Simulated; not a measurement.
# Ho2Au2Ge2, PBE: a self-consistent calculation at fixed positions

Program: an electronic-structure code (development build), plane waves with its own PAW datasets. The cell matches entry 1510163 of the Crystallography Open Database, at 1.010 times its volume per atom.

## Input

Lengths are in Å, energies in eV and positions fractional. Keys for the starting density, mixing and convergence are left out.

```yaml
crystal:
  lattice:
    - [4.41628002, 0.0, 0.0]
    - [-2.20814001, 3.82461289, 0.0]
    - [0.0, 0.0, 7.25771118]
  atoms:
    - { symbol: Ho, position: [0.0, 0.0, 0.9628], spin: 4.0 }
    - { symbol: Ho, position: [0.0, 0.0, 0.4628], spin: 4.0 }
    - { symbol: Au, position: [0.3333, 0.6667, 0.25], spin: 0.0 }
    - { symbol: Au, position: [0.6666, 0.3333, 0.75], spin: 0.0 }
    - { symbol: Ge, position: [0.3333, 0.6667, 0.6705], spin: 0.0 }
    - { symbol: Ge, position: [0.6666, 0.3333, 0.1705], spin: 0.0 }
kpoints:
  mp_grid: { grid: [5, 5, 3], shift: [0.0, 0.0, 0.0] }
magnetization:
  spin_polarized: true
scf:
  occupations: { method: fermi_dirac, width: 0.0592 }
hamiltonian:
  pseudopotentials: { kind: paw }
  xc: pbe
basis:
  ecutwfc: 420
```

## Result

- Free energy: -57531.9045 eV per cell, -9588.6508 eV per atom (its zero depends on the PAW datasets)
- Energy extrapolated to zero smearing: -57531.8595 eV per cell
- Valence electrons: 108
- k-points at the start of the run: 24
- Spin: collinear
- Total spin moment of the cell: about 7.4 μB

Electrons near each atom are the smooth valence density's integral over a sphere (radii in Å: Ho 1.40, Au 1.40, Ge 1.40). The spheres may overlap, only waves up to 11 Å⁻¹ are summed, and the values aren't ionic charges. The spin moments are the program's own, from other spheres that don't overlap.

| Atom | Electrons | Spin moment, μB |
|---|---|---|
| Ho 1 | 18.89 | 3.63 |
| Ho 2 | 18.89 | 3.63 |
| Au 3 | 18.06 | 0.01 |
| Au 4 | 18.06 | 0.01 |
| Ge 5 | 13.12 | 0.01 |
| Ge 6 | 13.12 | 0.01 |

Long-wave Fourier components of the smooth valence density, as its integral over the cell times exp(-iG·r), in electrons:

| h k l | d, Å | Re | Im |
|---|---|---|---|
| 0 1 0 | 3.825 | 6.19 | 0.00 |
| 1 0 0 | 3.825 | 6.18 | -0.01 |
| 1 -1 0 | 3.825 | 6.18 | -0.01 |
| 0 0 2 | 3.629 | -11.5 | -4.32 |
| 0 1 1 | 3.384 | 6.64 | -8.62 |
| 0 1 -1 | 3.384 | -6.64 | -8.62 |
| 1 0 1 | 3.384 | -6.64 | 8.61 |
| 1 0 -1 | 3.384 | 6.63 | 8.61 |
| 1 -1 1 | 3.384 | 6.64 | -8.61 |
| 1 -1 -1 | 3.384 | -6.63 | -8.61 |
| 0 1 2 | 2.632 | 36.9 | 18.6 |
| 0 1 -2 | 2.632 | 36.9 | -18.6 |
| 1 0 2 | 2.632 | 36.9 | 18.6 |
| 1 0 -2 | 2.632 | 36.9 | -18.6 |

This state isn't known to be the ground state. An open f shell has many self-consistent states, and a run often ends in a higher one.
